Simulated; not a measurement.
# TmK3O8V2, r2SCAN: a self-consistent calculation at fixed positions

Program: an electronic-structure code (development build), plane waves with its own PAW datasets. The cell is strained, with displaced atoms. It was generated, and needn't be a real material.

## Input

Lengths are in Å, energies in eV and positions fractional. Keys for the starting density, mixing and convergence are left out.

```yaml
crystal:
  lattice:
    - [5.77591222, 0.00431332, -0.08093792]
    - [-2.88422067, 5.29284255, 0.17560309]
    - [-0.10466833, 0.20178912, 7.58214898]
  atoms:
    - { symbol: Tm, position: [0.99800698, 0.99684796, 0.50134931] }
    - { symbol: K, position: [0.66544543, 0.32546403, 0.70558871] }
    - { symbol: K, position: [0.33262872, 0.66950163, 0.2987014] }
    - { symbol: O, position: [0.66285685, 0.33302379, 0.03494951] }
    - { symbol: O, position: [0.32822087, 0.66444223, 0.96350291] }
    - { symbol: O, position: [0.17401892, 0.82477217, 0.67084499] }
    - { symbol: O, position: [0.17503816, 0.34641617, 0.67038957] }
    - { symbol: O, position: [0.6536932, 0.82432143, 0.67103445] }
    - { symbol: O, position: [0.82585354, 0.17649801, 0.32648901] }
    - { symbol: O, position: [0.34503682, 0.17060774, 0.32664752] }
    - { symbol: O, position: [0.82480164, 0.65615082, 0.32440477] }
    - { symbol: V, position: [0.6632224, 0.33207422, 0.25497149] }
    - { symbol: V, position: [0.32995942, 0.66788291, 0.745972] }
    - { symbol: K, position: [0.99908518, 0.0024647, 0.99967507] }
kpoints:
  mp_grid: { grid: [4, 4, 3], shift: [0.0, 0.0, 0.0] }
magnetization:
  spin_polarized: false
scf:
  occupations: { method: gaussian, width: 0.0165 }
  lower_state_search: standard
hamiltonian:
  pseudopotentials: { kind: paw }
  xc: r2scan
basis:
  ecutwfc: 500
```

## Result

- Free energy: -27948.3132 eV per cell, -1996.3081 eV per atom (its zero depends on the PAW datasets)
- Energy extrapolated to zero smearing: -27948.3097 eV per cell
- Valence electrons: 124
- k-points at the start of the run: 26
- Spin: not polarised

Electrons near each atom are the smooth valence density's integral over a sphere (radii in Å: Tm 1.40, K 1.40, O 0.95, V 1.40). The spheres may overlap, only waves up to 11 Å⁻¹ are summed, and the values aren't ionic charges.

| Atom | Electrons |
|---|---|
| Tm 1 | 21.03 |
| K 2 | 7.87 |
| K 3 | 7.86 |
| O 4 | 5.71 |
| O 5 | 5.72 |
| O 6 | 5.84 |
| O 7 | 5.68 |
| O 8 | 5.76 |
| O 9 | 5.81 |
| O 10 | 5.78 |
| O 11 | 5.68 |
| V 12 | 14.82 |
| V 13 | 14.84 |
| K 14 | 7.79 |

Long-wave Fourier components of the smooth valence density, as its integral over the cell times exp(-iG·r), in electrons:

| h k l | d, Å | Re | Im |
|---|---|---|---|
| 0 0 1 | 7.572 | -23.4 | 0.13 |
| 0 1 0 | 5.290 | 7.64 | 0.23 |
| 1 0 0 | 5.074 | 7.13 | -0.14 |
| 1 -1 0 | 5.063 | 6.82 | -0.30 |
| 0 1 1 | 4.447 | -34.5 | -0.53 |
| 1 -1 -1 | 4.308 | 0.98 | 0.27 |
| 0 1 -1 | 4.234 | 0.31 | -0.76 |
| 1 0 1 | 4.216 | 0.83 | 0.36 |
| 1 0 -1 | 4.214 | -34.1 | -0.46 |
| 1 -1 1 | 4.116 | -34.0 | -0.42 |
| 0 0 2 | 3.786 | -13.1 | -0.18 |
| 0 1 2 | 3.158 | 27.3 | -0.09 |
| 1 -1 -2 | 3.107 | 28.3 | 0.95 |
| 1 0 2 | 3.035 | 27.7 | -0.41 |

This state isn't known to be the ground state.
